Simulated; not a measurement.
# PtSnHf, PBE with spin-orbit coupling: a self-consistent calculation at fixed positions

Program: an electronic-structure code (development build), plane waves with its own PAW datasets. The cell matches entry 1522662 of the Crystallography Open Database, at 1.027 times its volume per atom.

## Input

Lengths are in Å, energies in eV and positions fractional. Keys for the starting density, mixing and convergence are left out.

```yaml
crystal:
  lattice:
    - [0.0, 3.182701, 3.182701]
    - [3.182701, 0.0, 3.182701]
    - [3.182701, 3.182701, 0.0]
  atoms:
    - { symbol: Pt, position: [0.5, 0.5, 0.5] }
    - { symbol: Sn, position: [0.0, 0.0, 0.0] }
    - { symbol: Hf, position: [0.25, 0.25, 0.25] }
kpoints:
  mp_grid: { grid: [5, 5, 5], shift: [0.0, 0.0, 0.0] }
magnetization:
  noncollinear: true
  spin_orbit: true
scf:
  occupations: { method: fermi_dirac }
hamiltonian:
  pseudopotentials: { kind: paw_fr }
  xc: pbe
basis:
  ecutwfc: 420
```

## Result

- Free energy: -34324.5920 eV per cell, -11441.5307 eV per atom (its zero depends on the PAW datasets)
- Energy extrapolated to zero smearing: -34324.5627 eV per cell
- Valence electrons: 58
- k-points at the start of the run: 10
- Spin: spinor wavefunctions, with every site's spin moment under 0.01 μB

Electrons near each atom are the smooth valence density's integral over a sphere (radii in Å: Pt 1.40, Sn 1.40, Hf 1.40). The spheres may overlap, only waves up to 11 Å⁻¹ are summed, and the values aren't ionic charges.

| Atom | Electrons |
|---|---|
| Pt 1 | 17.00 |
| Sn 2 | 12.50 |
| Hf 3 | 24.22 |

Long-wave Fourier components of the smooth valence density, as its integral over the cell times exp(-iG·r), in electrons:

| h k l | d, Å | Re | Im |
|---|---|---|---|
| 0 0 1 | 3.675 | -3.21 | -19.5 |
| 0 1 0 | 3.675 | -3.21 | -19.5 |
| 1 0 0 | 3.675 | -3.21 | -19.5 |
| 1 1 1 | 3.675 | -3.21 | 19.5 |
| 0 1 1 | 3.183 | 1.92 | 0.00 |
| 1 0 1 | 3.183 | 1.92 | 0.00 |
| 1 1 0 | 3.183 | 1.92 | 0.00 |
| 0 1 -1 | 2.251 | 27.5 | 0.00 |
| 1 0 -1 | 2.251 | 27.5 | 0.00 |
| 1 1 2 | 2.251 | 27.5 | 0.00 |
| 1 2 1 | 2.251 | 27.5 | 0.00 |
| 1 -1 0 | 2.251 | 27.5 | 0.00 |
| 2 1 1 | 2.251 | 27.5 | 0.00 |
| 0 1 2 | 1.919 | -0.95 | 11.5 |

This state isn't known to be the ground state.
